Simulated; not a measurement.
# La6Ge10, PBEsol: a self-consistent calculation at fixed positions

Program: an electronic-structure code (development build), plane waves with its own PAW datasets. The cell is a known structure type with other elements put in, at an estimated volume. It was generated, and needn't be a real material.

## Input

Lengths are in Å, energies in eV and positions fractional. Keys for the starting density, mixing and convergence are left out.

```yaml
crystal:
  lattice:
    - [6.966416, 0.0, 0.0]
    - [-3.483208, 6.033096, 0.0]
    - [0.0, 0.0, 8.543262]
  atoms:
    - { symbol: La, position: [0.3313, 0.0, 0.0] }
    - { symbol: La, position: [0.6687, 0.6687, 0.5] }
    - { symbol: La, position: [0.0, 0.3313, 0.0] }
    - { symbol: La, position: [0.3313, 0.0, 0.5] }
    - { symbol: La, position: [0.6687, 0.6687, 0.0] }
    - { symbol: La, position: [0.0, 0.3313, 0.5] }
    - { symbol: Ge, position: [0.3946, 0.3318, 0.25] }
    - { symbol: Ge, position: [0.9372, 0.6054, 0.25] }
    - { symbol: Ge, position: [0.6682, 0.0628, 0.25] }
    - { symbol: Ge, position: [0.3318, 0.3946, 0.75] }
    - { symbol: Ge, position: [0.6054, 0.9372, 0.75] }
    - { symbol: Ge, position: [0.0628, 0.6682, 0.75] }
    - { symbol: Ge, position: [0.3333, 0.6667, 0.25] }
    - { symbol: Ge, position: [0.6667, 0.3333, 0.75] }
    - { symbol: Ge, position: [0.0, 0.0, 0.25] }
    - { symbol: Ge, position: [0.0, 0.0, 0.75] }
kpoints:
  mp_grid: { grid: [3, 3, 2], shift: [0.0, 0.0, 0.5] }
magnetization:
  spin_polarized: false
scf:
  occupations: { method: fermi_dirac }
  lower_state_search: "off"
hamiltonian:
  pseudopotentials: { kind: paw }
  xc: pbesol
basis:
  ecutwfc: 420
```

## Result

- Free energy: -79515.2297 eV per cell, -4969.7019 eV per atom (its zero depends on the PAW datasets)
- Energy extrapolated to zero smearing: -79515.1505 eV per cell
- Valence electrons: 206
- k-points at the start of the run: 4
- Spin: not polarised

Electrons near each atom are the smooth valence density's integral over a sphere (radii in Å: La 1.40, Ge 1.40). The spheres may overlap, only waves up to 11 Å⁻¹ are summed, and the values aren't ionic charges.

| Atom | Electrons |
|---|---|
| La 1 | 8.33 |
| La 2 | 8.33 |
| La 3 | 8.33 |
| La 4 | 8.33 |
| La 5 | 8.33 |
| La 6 | 8.33 |
| Ge 7 | 13.07 |
| Ge 8 | 13.07 |
| Ge 9 | 13.07 |
| Ge 10 | 13.07 |
| Ge 11 | 13.07 |
| Ge 12 | 13.07 |
| Ge 13 | 13.14 |
| Ge 14 | 13.14 |
| Ge 15 | 13.21 |
| Ge 16 | 13.21 |

Long-wave Fourier components of the smooth valence density, as its integral over the cell times exp(-iG·r), in electrons:

| h k l | d, Å | Re | Im |
|---|---|---|---|
| 1 0 0 | 6.033 | 3.93 | 0.00 |
| 0 1 0 | 6.033 | 3.93 | 0.00 |
| 1 -1 0 | 6.033 | 3.91 | 0.00 |
| 1 0 1 | 4.928 | -5.37 | 0.00 |
| 1 0 -1 | 4.928 | 5.37 | 0.00 |
| 0 1 1 | 4.928 | 5.37 | 0.00 |
| 0 1 -1 | 4.928 | -5.37 | 0.00 |
| 1 -1 1 | 4.928 | 5.36 | 0.00 |
| 1 -1 -1 | 4.928 | -5.36 | 0.00 |
| 0 0 2 | 4.272 | -75.4 | 0.00 |
| 0 1 2 | 3.486 | -2.75 | 0.00 |
| 0 1 -2 | 3.486 | -2.75 | 0.00 |
| 1 0 2 | 3.486 | -2.75 | 0.00 |
| 1 0 -2 | 3.486 | -2.75 | 0.00 |

This state isn't known to be the ground state.
